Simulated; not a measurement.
# Cu2FeSnS4, PBE +U with spin-orbit coupling: a self-consistent calculation at fixed positions

Program: an electronic-structure code (development build), plane waves with its own PAW datasets. The cell is strained, with displaced atoms. It was generated, and needn't be a real material.

## Input

Lengths are in Å, energies in eV and positions fractional. Keys for the starting density, mixing and convergence are left out.

```yaml
crystal:
  lattice:
    - [-0.007192, 5.51442, -0.162927]
    - [5.194786, -0.007192, 0.076806]
    - [2.51821, 2.913955, -5.141756]
  atoms:
    - { symbol: Cu, position: [0.747924, 0.244406, 0.496971], spin: 1, spin_axis: [0.39199, 0.45359, -0.80037] }
    - { symbol: Cu, position: [0.249103, 0.756963, 0.500218], spin: 1, spin_axis: [0.39199, 0.45359, -0.80037] }
    - { symbol: Fe, position: [0.003864, 0.003394, 0.003], spin: 4, spin_axis: [0.39199, 0.45359, -0.80037] }
    - { symbol: Sn, position: [0.494688, 0.498082, 0.008288] }
    - { symbol: S, position: [0.626524, 0.623271, 0.261179] }
    - { symbol: S, position: [0.377172, 0.885463, 0.742978] }
    - { symbol: S, position: [0.115672, 0.113572, 0.258088] }
    - { symbol: S, position: [0.878871, 0.367036, 0.740155] }
kpoints:
  mp_grid: { grid: [4, 4, 4], shift: [0.0, 0.5, 0.5] }
magnetization:
  noncollinear: true
  spin_orbit: true
scf:
  occupations: { method: cold, width: 0.0449 }
hamiltonian:
  pseudopotentials: { kind: paw_fr }
  xc: pbe
  hubbard:
    projectors: all-electron-ortho-atomic
    sites:
      - { species: Cu, l: d, u_eff: 3.1 }
      - { species: Fe, l: d, u_eff: 4.94 }
basis:
  ecutwfc: 420
```

## Result

- Free energy: -27366.0410 eV per cell, -3420.7551 eV per atom (its zero depends on the PAW datasets)
- Energy extrapolated to zero smearing: -27366.0410 eV per cell
- Valence electrons: 92
- k-points at the start of the run: 64
- Spin: spinor wavefunctions
- Total spin moment of the cell: about (0.2, 4.0, 0.0) μB

Electrons near each atom are the smooth valence density's integral over a sphere (radii in Å: Cu 1.40, Fe 1.40, Sn 1.40, S 1.32). The spheres may overlap, only waves up to 11 Å⁻¹ are summed, and the values aren't ionic charges. The spin moments are the program's own, under a smooth weight round each atom that overlaps its neighbours', so an atom can show some of a neighbour's spin and they needn't add up to the total.

| Atom | Electrons | Spin moment (x, y, z), μB |
|---|---|---|
| Cu 1 | 19.03 | 0.00, 0.05, 0.00 |
| Cu 2 | 18.90 | 0.00, 0.05, 0.00 |
| Fe 3 | 15.62 | 0.18, 3.26, 0.02 |
| Sn 4 | 12.61 | 0.00, 0.02, 0.00 |
| S 5 | 5.60 | 0.01, 0.08, 0.00 |
| S 6 | 5.63 | 0.01, 0.10, 0.00 |
| S 7 | 5.68 | 0.01, 0.08, 0.00 |
| S 8 | 5.58 | 0.00, 0.06, 0.00 |

Eigenvalues of the Hubbard occupation matrices (spin and orbital together):

- Cu 1 3d: 0.97 0.98 0.98 0.98 0.98 0.98 0.98 0.99 0.99 0.99
- Cu 2 3d: 0.97 0.98 0.98 0.98 0.98 0.99 0.99 0.99 0.99 0.99
- Fe 3 3d: 0.06 0.09 0.12 0.20 0.96 0.98 0.99 0.99 0.99 1.00

Long-wave Fourier components of the smooth valence density, as the integral over the cell of the density times exp(-iG·r), in electrons:

| h k l | d, Å | Re | Im |
|---|---|---|---|
| 0 0 1 | 5.090 | -10.3 | -1.12 |
| 1 0 1 | 4.972 | 3.52 | -0.68 |
| 1 0 0 | 4.724 | 2.97 | -0.51 |
| 0 1 0 | 4.682 | 4.72 | -0.58 |
| 0 1 1 | 4.572 | 1.84 | 0.04 |
| 1 -1 0 | 3.780 | -9.72 | -0.33 |
| 1 1 1 | 3.776 | -9.73 | -1.17 |
| 1 -1 1 | 3.131 | 49.5 | -11.2 |
| 1 1 2 | 3.062 | 48.9 | 10.2 |
| 1 1 0 | 3.003 | 48.8 | -10.6 |
| 1 0 2 | 2.971 | 2.38 | -0.38 |
| 1 -1 -1 | 2.947 | 48.2 | 11.1 |
| 0 1 -1 | 2.880 | 2.17 | -0.60 |
| 1 0 -1 | 2.813 | 2.98 | -0.69 |

This state isn't known to be the ground state.
